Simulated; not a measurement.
# Se6P2Tl2, PBE: a self-consistent calculation at fixed positions

Program: an electronic-structure code (development build), plane waves with its own PAW datasets. The cell is a known structure type with other elements put in, then strained and with its atoms displaced. It was generated, and needn't be a real material.

## Input

Lengths are in Å, energies in eV and positions fractional. Keys for the starting density, mixing and convergence are left out.

```yaml
crystal:
  lattice:
    - [-0.097738, 6.918245, -0.083908]
    - [4.456785, -3.570268, 4.798462]
    - [4.117085, 3.457781, -4.585662]
  atoms:
    - { symbol: Se, position: [0.495771, 0.306228, 0.303202] }
    - { symbol: Se, position: [0.498375, 0.688985, 0.695325] }
    - { symbol: P, position: [0.336688, 0.334244, 0.66063] }
    - { symbol: P, position: [0.65703, 0.665908, 0.337581] }
    - { symbol: Tl, position: [0.992707, 0.721728, 0.742541] }
    - { symbol: Tl, position: [0.002364, 0.271153, 0.26561] }
    - { symbol: Se, position: [0.471697, 0.222962, 0.761269] }
    - { symbol: Se, position: [0.984935, 0.235942, 0.773078] }
    - { symbol: Se, position: [0.534794, 0.77821, 0.218953] }
    - { symbol: Se, position: [0.048457, 0.784634, 0.197501] }
kpoints:
  mp_grid: { grid: [4, 3, 3], shift: [0.5, 0.0, 0.5] }
magnetization:
  spin_polarized: false
scf:
  occupations: { method: fermi_dirac }
  lower_state_search: "off"
hamiltonian:
  pseudopotentials: { kind: paw }
  xc: pbe
basis:
  ecutwfc: 420
```

## Result

- Free energy: -57214.5250 eV per cell, -5721.4525 eV per atom (its zero depends on the PAW datasets)
- Energy extrapolated to zero smearing: -57214.5230 eV per cell
- Valence electrons: 132
- k-points at the start of the run: 18
- Spin: not polarised

Electrons near each atom are the smooth valence density's integral over a sphere (radii in Å: Se 1.40, P 1.39, Tl 1.40). The spheres may overlap, only waves up to 11 Å⁻¹ are summed, and the values aren't ionic charges.

| Atom | Electrons |
|---|---|
| Se 1 | 15.18 |
| Se 2 | 15.20 |
| P 3 | 5.96 |
| P 4 | 5.47 |
| Tl 5 | 11.11 |
| Tl 6 | 11.11 |
| Se 7 | 15.33 |
| Se 8 | 15.36 |
| Se 9 | 15.29 |
| Se 10 | 15.09 |

Long-wave Fourier components of the smooth valence density, as its integral over the cell times exp(-iG·r), in electrons:

| h k l | d, Å | Re | Im |
|---|---|---|---|
| 0 1 0 | 6.460 | -8.36 | -0.53 |
| 0 0 1 | 6.144 | -4.61 | 0.82 |
| 1 -1 1 | 5.609 | -10.3 | -1.16 |
| 1 0 0 | 5.487 | -11.0 | -2.63 |
| 1 -1 0 | 5.450 | 14.3 | 0.20 |
| 1 0 1 | 5.312 | 16.8 | 0.47 |
| 0 1 -1 | 4.645 | -7.13 | 6.78 |
| 0 1 1 | 4.282 | 20.1 | 1.93 |
| 1 -2 1 | 3.626 | 2.42 | -0.61 |
| 1 1 0 | 3.520 | 2.82 | -1.01 |
| 1 -2 0 | 3.492 | 0.02 | -0.66 |
| 1 -1 2 | 3.473 | 0.47 | -0.83 |
| 2 -1 1 | 3.458 | -4.08 | 1.23 |
| 1 0 -1 | 3.451 | 7.66 | -1.24 |

This state isn't known to be the ground state.
